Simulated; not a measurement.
# CrCo2Al, PBE: a self-consistent calculation at fixed positions

Program: an electronic-structure code (development build), plane waves with its own PAW datasets. The cell is a known structure type with other elements put in, at an estimated volume, with no exact symmetry. It was generated, and needn't be a real material.

## Input

Lengths are in Å, energies in eV and positions fractional. Keys for the starting density, mixing and convergence are left out.

```yaml
crystal:
  lattice:
    - [3.50732369, 0.05270616, -0.07761074]
    - [-0.04345452, 3.46688459, -0.03389131]
    - [-0.22841844, -0.03310042, 3.61425744]
  atoms:
    - { symbol: Cr, position: [0.025689266, 0.007610514, 0.986885636], spin: 2.77, spin_axis: [0.34909, -0.71292, 0.60818] }
    - { symbol: Co, position: [0.997271309, 0.51510428, 0.520963897], spin: 2.77, spin_axis: [-0.75798, 0.6465, 0.08663] }
    - { symbol: Co, position: [0.495487945, 0.973232358, 0.490872434], spin: 2.77, spin_axis: [-0.36388, 0.82837, -0.42591] }
    - { symbol: Al, position: [0.494946435, 0.513954811, 0.995483917] }
kpoints:
  mp_grid: { grid: [5, 5, 5], shift: [0.0, 0.5, 0.5] }
magnetization:
  noncollinear: true
  spin_orbit: false
scf:
  occupations: { method: gaussian, width: 0.0323 }
hamiltonian:
  pseudopotentials: { kind: paw }
  xc: pbe
basis:
  ecutwfc: 420
```

## Result

The moments were held by a constraint that the input above leaves out: spin_locking {"lock_directions": true}.

- Free energy: -14167.1411 eV per cell, -3541.7853 eV per atom (its zero depends on the PAW datasets)
- Energy extrapolated to zero smearing: -14167.1398 eV per cell
- Valence electrons: 51
- k-points at the start of the run: 125
- Spin: spinor wavefunctions
- Total spin moment of the cell: about (0.6, -1.2, 1.0) μB

Electrons near each atom are the smooth valence density's integral over a sphere (radii in Å: Cr 1.40, Co 1.39, Al 1.40). The spheres may overlap, only waves up to 11 Å⁻¹ are summed, and the values aren't ionic charges. The spin moments are the program's own, under a smooth weight round each atom that overlaps its neighbours', so an atom can show some of a neighbour's spin and they needn't add up to the total.

| Atom | Electrons | Spin moment (x, y, z), μB |
|---|---|---|
| Cr 1 | 13.98 | 0.52, -1.06, 0.91 |
| Co 2 | 17.27 | 0.01, -0.03, 0.02 |
| Co 3 | 17.27 | 0.01, -0.03, 0.02 |
| Al 4 | 3.01 | 0.02, -0.04, 0.03 |

Long-wave Fourier components of the smooth valence density, as the integral over the cell of the density times exp(-iG·r), in electrons:

| h k l | d, Å | Re | Im |
|---|---|---|---|
| 0 0 1 | 3.608 | -15.8 | 1.93 |
| 1 0 0 | 3.496 | 9.26 | -1.87 |
| 0 1 0 | 3.467 | 9.22 | 3.16 |
| 1 0 -1 | 2.625 | 8.11 | -4.18 |
| 0 1 -1 | 2.522 | 8.04 | -1.87 |
| 0 1 1 | 2.478 | 7.95 | -4.78 |
| 1 1 0 | 2.463 | -14.2 | -3.02 |
| 1 -1 0 | 2.460 | -14.1 | -0.58 |
| 1 0 1 | 2.410 | 7.84 | 1.59 |
| 1 1 -1 | 2.107 | 26.4 | -0.07 |
| 1 -1 -1 | 2.079 | 25.8 | -0.89 |
| 1 -1 1 | 1.989 | 25.3 | -1.19 |
| 1 1 1 | 1.969 | 24.5 | -0.41 |
| 0 0 2 | 1.804 | 22.5 | -0.31 |
